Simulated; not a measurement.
# Au3Cd3Ce3, a composed functional +U: a self-consistent calculation at fixed positions

Program: an electronic-structure code (development build), plane waves with its own PAW datasets. The cell is a slab in vacuum. It was generated, and needn't be a real material.

## Input

Lengths are in Å, energies in eV and positions fractional. Keys for the starting density, mixing and convergence are left out.

```yaml
crystal:
  lattice:
    - [8.008444, 0.0, 0.0]
    - [4.104342, 7.973798, 0.0]
    - [0.0, 0.0, 14.879957]
  atoms:
    - { symbol: Au, position: [0.874537, 0.171169, 0.168265] }
    - { symbol: Cd, position: [0.872721, 0.504831, 0.230741] }
    - { symbol: Cd, position: [0.134365, 0.898144, 0.10666] }
    - { symbol: Cd, position: [0.713575, 0.02808, 0.045163] }
    - { symbol: Au, position: [0.5512, 0.810249, 0.134841] }
    - { symbol: Au, position: [0.148874, 0.575058, 0.199001] }
    - { symbol: Ce, position: [0.991335, 0.595701, 0.023895] }
    - { symbol: Ce, position: [0.564311, 0.499363, 0.05046] }
    - { symbol: Ce, position: [0.31028, 0.157804, 0.134489] }
kpoints:
  mp_grid: { grid: [3, 3, 1], shift: [0.5, 0.5, 0.0] }
magnetization:
  spin_polarized: false
scf:
  occupations: { method: fermi_dirac }
hamiltonian:
  pseudopotentials: { kind: paw }
  xc: { exchange: b88, correlation: pbe }
  hubbard:
    projectors: atomic
    sites: [{ species: Ce, l: f, u: 3.24, j: 0.86 }]
basis:
  ecutwfc: 420
```

## Result

- Free energy: -84185.7113 eV per cell, -9353.9679 eV per atom (its zero depends on the PAW datasets)
- Energy extrapolated to zero smearing: -84185.1776 eV per cell
- Valence electrons: 153
- k-points at the start of the run: 5
- Spin: not polarised

Electrons near each atom are the smooth valence density's integral over a sphere (radii in Å: Au 1.40, Cd 1.40, Ce 1.40). The spheres may overlap, only waves up to 11 Å⁻¹ are summed, and the values aren't ionic charges.

| Atom | Electrons |
|---|---|
| Au 1 | 17.79 |
| Cd 2 | 18.69 |
| Cd 3 | 18.76 |
| Cd 4 | 18.70 |
| Au 5 | 17.81 |
| Au 6 | 17.80 |
| Ce 7 | 9.26 |
| Ce 8 | 9.20 |
| Ce 9 | 9.25 |

Eigenvalues of the Hubbard occupation matrices (for one spin):

- Ce 7 4f: 0.00 0.01 0.01 0.01 0.17 0.19 0.20
- Ce 8 4f: 0.00 0.01 0.01 0.01 0.17 0.19 0.22
- Ce 9 4f: 0.00 0.01 0.01 0.02 0.16 0.16 0.23

Long-wave Fourier components of the smooth valence density, as the integral over the cell of the density times exp(-iG·r), in electrons:

| h k l | d, Å | Re | Im |
|---|---|---|---|
| 0 0 1 | 14.880 | 93.7 | -99.0 |
| 0 1 0 | 7.974 | 1.19 | 14.6 |
| 0 0 2 | 7.440 | -6.92 | -94.4 |
| 1 1 0 | 7.193 | -2.33 | 0.16 |
| 1 0 0 | 7.120 | 24.2 | 16.6 |
| 0 1 1 | 7.028 | 24.3 | 18.3 |
| 0 1 -1 | 7.028 | 9.07 | 4.08 |
| 1 1 1 | 6.476 | -4.10 | 11.5 |
| 1 1 -1 | 6.476 | 15.0 | 3.34 |
| 1 0 1 | 6.423 | 9.99 | -11.7 |
| 1 0 -1 | 6.423 | -1.65 | 34.3 |
| 0 1 2 | 5.440 | 37.6 | -15.5 |
| 0 1 -2 | 5.440 | 17.2 | 24.1 |
| 1 1 2 | 5.171 | 4.78 | 9.74 |

This state isn't known to be the ground state. Spin polarisation was switched off, and a magnetic state may lie much lower.
